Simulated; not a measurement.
# Ru3LuB2, r2SCAN: a self-consistent calculation at fixed positions

Program: an electronic-structure code (development build), plane waves with its own PAW datasets. The cell matches entry 4331427 of the Crystallography Open Database, at 1.038 times its volume per atom.

## Input

Lengths are in Å, energies in eV and positions fractional. Keys for the starting density, mixing and convergence are left out.

```yaml
crystal:
  lattice:
    - [5.50654178, 0.0, 0.0]
    - [-2.75327089, 4.76880287, 0.0]
    - [0.0, 0.0, 3.05345284]
  atoms:
    - { symbol: Ru, position: [0.5, 0.0, 0.5] }
    - { symbol: Ru, position: [0.5, 0.5, 0.5] }
    - { symbol: Ru, position: [0.0, 0.5, 0.5] }
    - { symbol: Lu, position: [0.0, 0.0, 0.0] }
    - { symbol: B, position: [0.3333, 0.6667, 0.0] }
    - { symbol: B, position: [0.6666, 0.3333, 0.0] }
kpoints:
  mp_grid: { grid: [4, 4, 6], shift: [0.0, 0.0, 0.0] }
magnetization:
  spin_polarized: false
scf:
  occupations: { method: fermi_dirac }
  lower_state_search: "off"
hamiltonian:
  pseudopotentials: { kind: paw }
  xc: r2scan
basis:
  ecutwfc: 500
```

## Result

- Free energy: -32731.9588 eV per cell, -5455.3265 eV per atom (its zero depends on the PAW datasets)
- Energy extrapolated to zero smearing: -32731.8890 eV per cell
- Valence electrons: 79
- k-points at the start of the run: 28
- Spin: not polarised

Electrons near each atom are the smooth valence density's integral over a sphere (radii in Å: Ru 1.40, Lu 1.40, B 1.15). The spheres may overlap, only waves up to 11 Å⁻¹ are summed, and the values aren't ionic charges.

| Atom | Electrons |
|---|---|
| Ru 1 | 15.49 |
| Ru 2 | 15.49 |
| Ru 3 | 15.49 |
| Lu 4 | 22.85 |
| B 5 | 3.09 |
| B 6 | 3.09 |

Long-wave Fourier components of the smooth valence density, as its integral over the cell times exp(-iG·r), in electrons:

| h k l | d, Å | Re | Im |
|---|---|---|---|
| 1 0 0 | 4.769 | 5.88 | 0.00 |
| 1 -1 0 | 4.769 | 5.88 | 0.00 |
| 0 1 0 | 4.769 | 5.88 | 0.00 |
| 0 0 1 | 3.054 | -9.28 | 0.00 |
| 2 -1 0 | 2.753 | 9.58 | 0.00 |
| 1 1 0 | 2.753 | 9.58 | 0.00 |
| 1 -2 0 | 2.753 | 9.58 | 0.00 |
| 1 0 1 | 2.571 | 22.7 | 0.00 |
| 1 0 -1 | 2.571 | 22.7 | 0.00 |
| 1 -1 1 | 2.571 | 22.7 | 0.00 |
| 1 -1 -1 | 2.571 | 22.7 | 0.00 |
| 0 1 1 | 2.571 | 22.7 | 0.00 |
| 0 1 -1 | 2.571 | 22.7 | 0.00 |
| 2 0 0 | 2.384 | 36.2 | 0.00 |

This state isn't known to be the ground state.
